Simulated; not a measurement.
# Nd2, PBE: a self-consistent calculation at fixed positions

Program: an electronic-structure code (development build), plane waves with its own PAW datasets. The system is an isolated atom, molecule or cluster in a periodic box.

## Input

Lengths are in Å, energies in eV and positions fractional. Keys for the starting density, mixing and convergence are left out.

```yaml
crystal:
  lattice:
    - [10.306706, 0.0, 0.0]
    - [0.0, 13.937765, 0.0]
    - [0.0, 0.0, 12.013823]
  atoms:
    - { symbol: Nd, position: [0.893675, 0.189801, 0.491824] }
    - { symbol: Nd, position: [0.859725, 0.010119, 0.750446] }
kpoints:
  mp_grid: { grid: [1, 1, 1], shift: [0.0, 0.0, 0.0] }
magnetization:
  spin_polarized: false
scf:
  occupations: { method: fermi_dirac }
  lower_state_search: "off"
hamiltonian:
  pseudopotentials: { kind: paw }
  xc: pbe
basis:
  ecutwfc: 420
```

## Result

- Free energy: -14651.8565 eV per cell, -7325.9282 eV per atom (its zero depends on the PAW datasets)
- Energy extrapolated to zero smearing: -14650.9352 eV per cell
- Valence electrons: 28
- k-points at the start of the run: 1
- Spin: not polarised

Electrons near each atom are the smooth valence density's integral over a sphere (radii in Å: Nd 1.40). The spheres may overlap, only waves up to 11 Å⁻¹ are summed, and the values aren't ionic charges.

| Atom | Electrons |
|---|---|
| Nd 1 | 11.43 |
| Nd 2 | 11.43 |

Long-wave Fourier components of the smooth valence density, as its integral over the cell times exp(-iG·r), in electrons:

| h k l | d, Å | Re | Im |
|---|---|---|---|
| 0 1 0 | 13.938 | 18.2 | -13.2 |
| 0 0 1 | 12.014 | -13.1 | 12.5 |
| 1 0 0 | 10.307 | 18.2 | 17.8 |
| 0 1 1 | 9.100 | -4.39 | 23.9 |
| 0 1 -1 | 9.100 | -4.87 | -0.65 |
| 1 1 0 | 8.287 | 19.0 | 2.80 |
| 1 -1 0 | 8.287 | 3.67 | 21.7 |
| 1 0 1 | 7.822 | -18.4 | -0.25 |
| 1 0 -1 | 7.822 | -0.51 | -14.7 |
| 0 2 0 | 6.969 | 3.11 | -9.55 |
| 1 1 1 | 6.822 | -18.7 | 13.2 |
| 1 1 -1 | 6.822 | -1.34 | -1.71 |
| 1 -1 1 | 6.822 | -5.58 | -4.17 |
| 1 -1 -1 | 6.822 | 12.1 | -18.0 |

This state isn't known to be the ground state.
